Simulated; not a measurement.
# Ga4C6, a composed functional: a self-consistent calculation at fixed positions

Program: an electronic-structure code (development build), plane waves with its own PAW datasets. The cell is a known structure type with other elements put in, then strained and with its atoms displaced. It was generated, and needn't be a real material.

## Input

Lengths are in Å, energies in eV and positions fractional. Keys for the starting density, mixing and convergence are left out.

```yaml
crystal:
  lattice:
    - [0.033757, 2.94376, -0.026587]
    - [6.081281, -1.404002, -0.033226]
    - [1.426869, 0.06469, -5.667974]
  atoms:
    - { symbol: Ga, position: [0.129522, 0.206294, 0.199992] }
    - { symbol: Ga, position: [0.945433, 0.805454, 0.783904] }
    - { symbol: Ga, position: [0.657471, 0.329788, 0.670166] }
    - { symbol: Ga, position: [0.37062, 0.659164, 0.323432] }
    - { symbol: C, position: [0.204215, 0.322139, 0.880687] }
    - { symbol: C, position: [0.770444, 0.707484, 0.09172] }
    - { symbol: C, position: [0.184426, 0.324777, 0.452341] }
    - { symbol: C, position: [0.798348, 0.663358, 0.574329] }
    - { symbol: C, position: [0.5702, 0.994227, 0.760506] }
    - { symbol: C, position: [0.491942, 0.994104, 0.220234] }
kpoints:
  mp_grid: { grid: [5, 2, 2], shift: [0, 0, 0] }
magnetization:
  spin_polarized: false
scf:
  occupations: { method: fermi_dirac }
hamiltonian:
  pseudopotentials: { kind: paw }
  xc:
    exchange: pbe
    correlation: pbe
    exx: { coeff: 0.115, omega: 0.125 }
basis:
  ecutwfc: 420
```

## Result

The hybrid ran on the mesh above. Its free energy and density were then corrected to a 6×3×3 mesh, by adding the change that a PBE run showed between the two meshes.

- Free energy: -16611.8787 eV per cell, -1661.1879 eV per atom (its zero depends on the PAW datasets)
- Valence electrons: 76
- k-points at the start of the run: 12
- Spin: not polarised

Electrons near each atom are the smooth valence density's integral over a sphere (radii in Å: Ga 1.40, C 1.06). The spheres may overlap, only waves up to 11 Å⁻¹ are summed, and the values aren't ionic charges.

| Atom | Electrons |
|---|---|
| Ga 1 | 13.47 |
| Ga 2 | 14.02 |
| Ga 3 | 13.77 |
| Ga 4 | 13.58 |
| C 5 | 3.82 |
| C 6 | 3.87 |
| C 7 | 3.98 |
| C 8 | 3.98 |
| C 9 | 3.77 |
| C 10 | 3.64 |

Long-wave Fourier components of the smooth valence density, as its integral over the cell times exp(-iG·r), in electrons:

| h k l | d, Å | Re | Im |
|---|---|---|---|
| 0 1 0 | 5.902 | -3.61 | -0.33 |
| 0 0 1 | 5.656 | -4.81 | 1.17 |
| 0 1 1 | 4.718 | 6.98 | 0.98 |
| 0 1 -1 | 3.651 | 9.74 | -0.54 |
| 0 2 0 | 2.951 | -24.4 | 1.27 |
| 0 2 1 | 2.936 | -24.1 | -0.12 |
| 1 0 0 | 2.867 | 1.81 | -1.54 |
| 0 1 2 | 2.844 | -19.9 | -1.96 |
| 1 -1 0 | 2.844 | 9.74 | -0.30 |
| 0 0 2 | 2.828 | -25.1 | -2.74 |
| 1 0 1 | 2.642 | -13.2 | 2.21 |
| 1 -1 -1 | 2.586 | -16.8 | 3.06 |
| 1 -1 1 | 2.497 | 27.9 | -3.07 |
| 1 0 -1 | 2.481 | 26.4 | -5.24 |

This state isn't known to be the ground state.
